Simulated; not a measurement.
# K3Sb, r2SCAN: a self-consistent calculation at fixed positions

Program: an electronic-structure code (development build), plane waves with its own PAW datasets. The cell is strained, with displaced atoms. It was generated, and needn't be a real material.

## Input

Lengths are in Å, energies in eV and positions fractional. Keys for the starting density, mixing and convergence are left out.

```yaml
crystal:
  lattice:
    - [-0.054204, 4.250594, 4.276175]
    - [4.28675, 0.009928, 4.212043]
    - [4.405499, 4.30521, -0.108821]
  atoms:
    - { symbol: K, position: [0.539786, 0.432298, 0.527365] }
    - { symbol: K, position: [0.739906, 0.691839, 0.747093] }
    - { symbol: Sb, position: [0.988163, 0.947568, 0.053849] }
    - { symbol: K, position: [0.263588, 0.197435, 0.293457] }
kpoints:
  mp_grid: { grid: [4, 4, 4], shift: [0.5, 0.5, 0.0] }
magnetization:
  spin_polarized: false
scf:
  occupations: { method: cold, width: 0.0649 }
  lower_state_search: "off"
hamiltonian:
  pseudopotentials: { kind: paw }
  xc: r2scan
basis:
  ecutwfc: 500
```

## Result

- Free energy: -11128.5798 eV per cell, -2782.1450 eV per atom (its zero depends on the PAW datasets)
- Energy extrapolated to zero smearing: -11128.5798 eV per cell
- Valence electrons: 42
- k-points at the start of the run: 32
- Spin: not polarised

Electrons near each atom are the smooth valence density's integral over a sphere (radii in Å: K 1.40, Sb 1.40). The spheres may overlap, only waves up to 11 Å⁻¹ are summed, and the values aren't ionic charges.

| Atom | Electrons |
|---|---|
| K 1 | 7.81 |
| K 2 | 7.84 |
| Sb 3 | 13.05 |
| K 4 | 7.84 |

Long-wave Fourier components of the smooth valence density, as its integral over the cell times exp(-iG·r), in electrons:

| h k l | d, Å | Re | Im |
|---|---|---|---|
| 0 0 1 | 5.089 | 3.00 | -2.73 |
| 1 0 0 | 5.004 | 4.71 | 2.65 |
| 1 1 1 | 4.922 | 8.63 | 1.46 |
| 0 1 0 | 4.908 | 5.22 | 1.09 |
| 0 1 1 | 4.370 | 5.31 | -1.28 |
| 1 1 0 | 4.296 | 4.72 | 1.37 |
| 1 0 1 | 4.272 | 4.42 | -3.86 |
| 1 0 -1 | 3.126 | 23.8 | 4.45 |
| 1 1 2 | 3.078 | 23.2 | -2.50 |
| 0 1 -1 | 3.045 | 20.2 | 13.0 |
| 1 -1 0 | 3.033 | 22.0 | -8.96 |
| 2 1 1 | 3.014 | 23.0 | 1.90 |
| 1 2 1 | 3.004 | 21.0 | 10.6 |
| 0 1 2 | 2.669 | 5.57 | -2.78 |

This state isn't known to be the ground state.
